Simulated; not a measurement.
# BaTiO3, PBE +U: a self-consistent calculation at fixed positions

Program: an electronic-structure code (development build), plane waves with its own PAW datasets. The cell is a slab in vacuum. It was generated, and needn't be a real material.

## Input

Lengths are in Å, energies in eV and positions fractional. Keys for the starting density, mixing and convergence are left out.

```yaml
crystal:
  lattice:
    - [3.994484, 0.0, 0.0]
    - [0.149154, 4.072328, 0.0]
    - [0.0, 0.0, 18.96423187]
  atoms:
    - { symbol: Ba, position: [0.998914, 0.976607, 0.45256485] }
    - { symbol: Ti, position: [0.507125, 0.478398, 0.54657953] }
    - { symbol: O, position: [0.980365, 0.484013, 0.5487362] }
    - { symbol: O, position: [0.518566, 0.484482, 0.4482122] }
    - { symbol: O, position: [0.508422, 0.985703, 0.55178781] }
kpoints:
  mp_grid: { grid: [5, 5, 1], shift: [0.5, 0.0, 0.0] }
magnetization:
  spin_polarized: true
scf:
  occupations: { method: cold, width: 0.0135 }
hamiltonian:
  pseudopotentials: { kind: paw }
  xc: pbe
  hubbard:
    projectors: all-electron-ortho-atomic
    sites: [{ species: Ti, l: d, u_eff: 4.02 }]
efield:
  axis: 3
  dipole_correction: true
basis:
  ecutwfc: 420
```

## Result

- Free energy: -10154.4418 eV per cell, -2030.8884 eV per atom (its zero depends on the PAW datasets)
- Energy extrapolated to zero smearing: -10154.4418 eV per cell
- Valence electrons: 40
- k-points at the start of the run: 13
- Spin: collinear, with every site's spin moment under 0.01 μB

Electrons near each atom are the smooth valence density's integral over a sphere (radii in Å: Ba 1.40, Ti 1.40, O 0.95). The spheres may overlap, only waves up to 11 Å⁻¹ are summed, and the values aren't ionic charges.

| Atom | Electrons |
|---|---|
| Ba 1 | 7.41 |
| Ti 2 | 11.52 |
| O 3 | 5.70 |
| O 4 | 5.65 |
| O 5 | 5.66 |

Eigenvalues of the Hubbard occupation matrices (spin up; spin down):

- Ti 2 3d: 0.17 0.17 0.18 0.27 0.29; 0.17 0.17 0.18 0.27 0.29

Long-wave Fourier components of the smooth valence density, as its integral over the cell times exp(-iG·r), in electrons:

| h k l | d, Å | Re | Im |
|---|---|---|---|
| 0 0 1 | 18.964 | -37.6 | 2.42 |
| 0 0 2 | 9.482 | 30.9 | -4.66 |
| 0 0 3 | 6.321 | -21.4 | 6.53 |
| 0 0 4 | 4.741 | 10.8 | -7.83 |
| 0 1 0 | 4.072 | -8.41 | -0.95 |
| 1 0 0 | 3.992 | -8.46 | 1.98 |
| 0 1 1 | 3.982 | 8.43 | -1.10 |
| 0 1 -1 | 3.982 | 7.66 | 2.93 |
| 1 0 1 | 3.906 | 7.83 | -4.09 |
| 1 0 -1 | 3.906 | 8.21 | 0.37 |
| 0 0 5 | 3.793 | -0.89 | 8.38 |
| 0 1 2 | 3.742 | -7.68 | 2.93 |
| 0 1 -2 | 3.742 | -6.25 | -4.52 |
| 1 0 2 | 3.679 | -6.40 | 5.61 |

This state isn't known to be the ground state.
